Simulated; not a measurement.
# Br6B2, PBE with spin-orbit coupling: a self-consistent calculation at fixed positions

Program: an electronic-structure code (development build), plane waves with its own PAW datasets. The cell is a crystal's, with a point defect. It was generated, and needn't be a real material.

## Input

Lengths are in Å, energies in eV and positions fractional. Keys for the starting density, mixing and convergence are left out.

```yaml
crystal:
  lattice:
    - [6.474274, -0.01855, 0.040087]
    - [-3.253202, 5.65286, 0.010976]
    - [0.042953, 0.038379, 6.986642]
  atoms:
    - { symbol: Br, position: [0.328223, 0.004193, 0.258542] }
    - { symbol: Br, position: [0.33193, 0.32659, 0.746561] }
    - { symbol: Br, position: [0.984379, 0.344324, 0.225436] }
    - { symbol: B, position: [0.67011, 0.975471, 0.725283] }
    - { symbol: Br, position: [0.630463, 0.640826, 0.253888] }
    - { symbol: Br, position: [0.053582, 0.659524, 0.719896] }
    - { symbol: B, position: [0.353863, 0.666623, 0.212757] }
    - { symbol: Br, position: [0.660254, 0.323496, 0.7673] }
kpoints:
  mp_grid: { grid: [3, 3, 3], shift: [0.0, 0.5, 0.0] }
magnetization:
  noncollinear: true
  spin_orbit: true
scf:
  occupations: { method: fermi_dirac, width: 0.1141 }
hamiltonian:
  pseudopotentials: { kind: paw_fr }
  xc: pbe
basis:
  ecutwfc: 420
```

## Result

- Free energy: -17007.2519 eV per cell, -2125.9065 eV per atom (its zero depends on the PAW datasets)
- Energy extrapolated to zero smearing: -17007.2387 eV per cell
- Valence electrons: 48
- k-points at the start of the run: 14
- Spin: spinor wavefunctions, with every site's spin moment under 0.01 μB

Electrons near each atom are the smooth valence density's integral over a sphere (radii in Å: Br 1.40, B 1.15). The spheres may overlap, only waves up to 11 Å⁻¹ are summed, and the values aren't ionic charges.

| Atom | Electrons |
|---|---|
| Br 1 | 5.93 |
| Br 2 | 6.21 |
| Br 3 | 5.96 |
| B 4 | 1.94 |
| Br 5 | 6.12 |
| Br 6 | 6.05 |
| B 7 | 2.41 |
| Br 8 | 6.33 |

Long-wave Fourier components of the smooth valence density, as its integral over the cell times exp(-iG·r), in electrons:

| h k l | d, Å | Re | Im |
|---|---|---|---|
| 0 0 1 | 6.986 | 0.01 | -0.07 |
| 0 1 0 | 5.643 | -7.69 | -3.08 |
| 1 -1 0 | 5.630 | -3.76 | -4.31 |
| 1 0 0 | 5.602 | -3.42 | -2.29 |
| 0 1 1 | 4.414 | 4.22 | -4.50 |
| 1 0 1 | 4.405 | -1.81 | 1.04 |
| 1 -1 1 | 4.395 | 6.23 | 0.20 |
| 1 -1 -1 | 4.372 | -6.53 | 1.68 |
| 0 1 -1 | 4.366 | -5.68 | 1.52 |
| 1 0 -1 | 4.336 | 1.34 | -0.24 |
| 0 0 2 | 3.493 | -23.4 | -2.42 |
| 1 -2 0 | 3.261 | -1.59 | -1.80 |
| 1 1 0 | 3.245 | -2.41 | -1.71 |
| 2 -1 0 | 3.237 | -7.73 | 2.02 |

This state isn't known to be the ground state.
